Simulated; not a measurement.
# Eu4Cd2In2, a composed functional: a self-consistent calculation at fixed positions

Program: an electronic-structure code (development build), plane waves with its own PAW datasets. The cell is a known structure type with other elements put in, then strained and with its atoms displaced. It was generated, and needn't be a real material.

## Input

Lengths are in Å, energies in eV and positions fractional. Keys for the starting density, mixing and convergence are left out.

```yaml
crystal:
  lattice:
    - [5.416231, -0.039175, 0.020913]
    - [-2.742042, 4.783786, 0.035869]
    - [0.042375, 0.108388, 11.250779]
  atoms:
    - { symbol: Eu, position: [0.311507, 0.661899, 0.413918] }
    - { symbol: Eu, position: [0.725569, 0.367109, 0.904241] }
    - { symbol: Eu, position: [0.28402, 0.616829, 0.088523] }
    - { symbol: Eu, position: [0.69519, 0.303804, 0.608095] }
    - { symbol: Cd, position: [0.055778, 0.03149, 0.272272] }
    - { symbol: Cd, position: [0.98198, 0.974223, 0.763211] }
    - { symbol: In, position: [0.390647, 0.633871, 0.764128] }
    - { symbol: In, position: [0.653543, 0.336271, 0.220955] }
kpoints:
  mp_grid: { grid: [4, 4, 2], shift: [0.5, 0.5, 0.5] }
magnetization:
  spin_polarized: false
scf:
  occupations: { method: fermi_dirac }
  lower_state_search: "off"
hamiltonian:
  pseudopotentials: { kind: paw }
  xc:
    exchange: { pbe: { weight: 1.0, kappa: 0.961, mu: 0.1294 } }
    correlation: pbesol
basis:
  ecutwfc: 420
```

## Result

- Free energy: -62109.3404 eV per cell, -7763.6675 eV per atom (its zero depends on the PAW datasets)
- Energy extrapolated to zero smearing: -62107.5227 eV per cell
- Valence electrons: 134
- k-points at the start of the run: 16
- Spin: not polarised

Electrons near each atom are the smooth valence density's integral over a sphere (radii in Å: Eu 1.40, Cd 1.40, In 1.40). The spheres may overlap, only waves up to 11 Å⁻¹ are summed, and the values aren't ionic charges.

| Atom | Electrons |
|---|---|
| Eu 1 | 14.67 |
| Eu 2 | 14.74 |
| Eu 3 | 14.70 |
| Eu 4 | 14.70 |
| Cd 5 | 18.67 |
| Cd 6 | 18.70 |
| In 7 | 11.45 |
| In 8 | 11.41 |

Long-wave Fourier components of the smooth valence density, as its integral over the cell times exp(-iG·r), in electrons:

| h k l | d, Å | Re | Im |
|---|---|---|---|
| 0 0 1 | 11.249 | 2.89 | 2.73 |
| 0 0 2 | 5.625 | -34.8 | 5.01 |
| 0 1 0 | 4.763 | -8.58 | -3.89 |
| 1 -1 0 | 4.738 | -2.67 | 0.96 |
| 1 0 0 | 4.679 | 4.96 | -1.58 |
| 0 1 1 | 4.417 | -7.35 | -1.13 |
| 1 -1 -1 | 4.371 | -0.58 | -2.98 |
| 1 -1 1 | 4.362 | 1.52 | -0.62 |
| 0 1 -1 | 4.356 | -9.47 | -0.27 |
| 1 0 1 | 4.346 | -18.9 | 1.42 |
| 1 0 -1 | 4.295 | 20.8 | 3.45 |
| 0 0 3 | 3.750 | -2.59 | -3.36 |
| 0 1 2 | 3.670 | -36.5 | 9.69 |
| 1 -1 -2 | 3.628 | -34.2 | -3.32 |

This state isn't known to be the ground state.
